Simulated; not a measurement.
# PdHgCl6Cs2, a composed functional: a self-consistent calculation at fixed positions

Program: an electronic-structure code (development build), plane waves with its own PAW datasets. The cell is disordered. It was generated, and needn't be a real material.

## Input

Lengths are in Å, energies in eV and positions fractional. Keys for the starting density, mixing and convergence are left out.

```yaml
crystal:
  lattice:
    - [6.315008, 0.492672, -0.398523]
    - [0.028326, 8.049618, 0.656677]
    - [0.975057, -0.791118, 6.586665]
  atoms:
    - { symbol: Pd, position: [0.87194, 0.59382, 0.509094] }
    - { symbol: Hg, position: [0.187875, 0.160893, 0.905927] }
    - { symbol: Cl, position: [0.916684, 0.431328, 0.04358] }
    - { symbol: Cl, position: [0.207803, 0.89083, 0.627011] }
    - { symbol: Cs, position: [0.7079, 0.916608, 0.910824] }
    - { symbol: Cs, position: [0.401326, 0.468027, 0.259854] }
    - { symbol: Cl, position: [0.89284, 0.968081, 0.402198] }
    - { symbol: Cl, position: [0.229179, 0.605106, 0.793207] }
    - { symbol: Cl, position: [0.195483, 0.868527, 0.13143] }
    - { symbol: Cl, position: [0.433835, 0.044435, 0.373307] }
kpoints:
  mp_grid: { grid: [3, 3, 3], shift: [0.5, 0.0, 0.5] }
magnetization:
  spin_polarized: false
scf:
  occupations: { method: fermi_dirac }
  lower_state_search: "off"
hamiltonian:
  pseudopotentials: { kind: paw }
  xc: { exchange: pbe, correlation: pbe }
basis:
  ecutwfc: 420
```

## Result

- Free energy: -38607.2721 eV per cell, -3860.7272 eV per atom (its zero depends on the PAW datasets)
- Energy extrapolated to zero smearing: -38607.0882 eV per cell
- Valence electrons: 98
- k-points at the start of the run: 14
- Spin: not polarised

Electrons near each atom are the smooth valence density's integral over a sphere (radii in Å: Pd 1.40, Hg 1.40, Cl 1.28, Cs 1.40). The spheres may overlap, only waves up to 11 Å⁻¹ are summed, and the values aren't ionic charges.

| Atom | Electrons |
|---|---|
| Pd 1 | 16.84 |
| Hg 2 | 18.41 |
| Cl 3 | 6.11 |
| Cl 4 | 6.06 |
| Cs 5 | 6.68 |
| Cs 6 | 6.68 |
| Cl 7 | 6.06 |
| Cl 8 | 6.07 |
| Cl 9 | 6.12 |
| Cl 10 | 6.08 |

Long-wave Fourier components of the smooth valence density, as its integral over the cell times exp(-iG·r), in electrons:

| h k l | d, Å | Re | Im |
|---|---|---|---|
| 0 1 0 | 8.046 | 5.83 | 5.40 |
| 0 0 1 | 6.681 | 2.21 | 3.83 |
| 1 0 0 | 6.310 | 19.6 | -15.3 |
| 0 1 -1 | 5.252 | 9.37 | -21.8 |
| 1 1 0 | 5.167 | -17.7 | -9.95 |
| 0 1 1 | 5.034 | 10.7 | -15.3 |
| 1 -1 0 | 4.785 | 6.63 | -17.1 |
| 1 0 1 | 4.774 | 6.84 | -10.6 |
| 1 0 -1 | 4.421 | -9.02 | -25.7 |
| 1 1 1 | 4.159 | 8.38 | -16.0 |
| 1 -1 1 | 4.055 | 6.31 | 19.3 |
| 0 2 0 | 4.023 | 18.8 | -12.8 |
| 1 1 -1 | 4.019 | -3.44 | -2.95 |
| 1 -1 -1 | 3.744 | 11.1 | 12.2 |

This state isn't known to be the ground state.
